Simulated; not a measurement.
# O3TiLa, HSE06: a self-consistent calculation at fixed positions

Program: an electronic-structure code (development build), plane waves with its own PAW datasets. The cell is strained, with displaced atoms. It was generated, and needn't be a real material.

## Input

Lengths are in Å, energies in eV and positions fractional. Keys for the starting density, mixing and convergence are left out.

```yaml
crystal:
  lattice:
    - [3.872466, 0.000155, 0.000198]
    - [0.000155, 3.872027, -1.1e-05]
    - [0.000198, -1.1e-05, 3.872359]
  atoms:
    - { symbol: O, position: [0.513645, 0.453841, 0.058373] }
    - { symbol: O, position: [0.00302, 0.54605, 0.510499] }
    - { symbol: O, position: [0.478784, 0.018827, 0.534893] }
    - { symbol: Ti, position: [0.458568, 0.483135, 0.5295], spin: 1.0 }
    - { symbol: La, position: [0.007156, 0.027032, 0.012982] }
kpoints:
  mp_grid: { grid: [5, 5, 5], shift: [0, 0, 0] }
magnetization:
  spin_polarized: true
scf:
  occupations: { method: fermi_dirac }
hamiltonian:
  pseudopotentials: { kind: paw }
  xc: hse06
basis:
  ecutwfc: 420
```

## Result

- Free energy: -10463.0589 eV per cell, -2092.6118 eV per atom (its zero depends on the PAW datasets)
- Energy extrapolated to zero smearing: -10463.0472 eV per cell
- Valence electrons: 41
- k-points at the start of the run: 63
- Spin: collinear
- Total spin moment of the cell: about -1.0 μB

Electrons near each atom are the smooth valence density's integral over a sphere (radii in Å: O 0.95, Ti 1.40, La 1.40). The spheres may overlap, only waves up to 11 Å⁻¹ are summed, and the values aren't ionic charges. The spin moments are the program's own, from other spheres that don't overlap.

| Atom | Electrons | Spin moment, μB |
|---|---|---|
| O 1 | 5.84 | -0.01 |
| O 2 | 5.84 | 0.00 |
| O 3 | 5.85 | 0.00 |
| Ti 4 | 12.73 | -0.49 |
| La 5 | 8.13 | -0.06 |

Long-wave Fourier components of the smooth valence density, as its integral over the cell times exp(-iG·r), in electrons:

| h k l | d, Å | Re | Im |
|---|---|---|---|
| 1 0 0 | 3.873 | -7.76 | -2.85 |
| 0 0 1 | 3.872 | -8.11 | 0.73 |
| 0 1 0 | 3.872 | -7.71 | -2.52 |
| 1 0 1 | 2.738 | 6.26 | 1.98 |
| 1 1 0 | 2.738 | 5.35 | 3.82 |
| 1 0 -1 | 2.738 | 5.06 | 3.14 |
| 0 1 -1 | 2.738 | 6.33 | -2.39 |
| 0 1 1 | 2.738 | 5.71 | -1.13 |
| 1 -1 0 | 2.738 | 5.83 | -2.34 |
| 1 1 1 | 2.236 | 6.80 | -4.23 |
| 1 -1 1 | 2.236 | 6.11 | -1.31 |
| 1 1 -1 | 2.236 | 7.25 | -1.28 |
| 1 -1 -1 | 2.236 | 6.81 | 1.29 |
| 2 0 0 | 1.936 | 13.9 | 2.35 |

This state isn't known to be the ground state. A hybrid can settle in a wrong state on a partly filled d or f shell, so these values are doubtful.
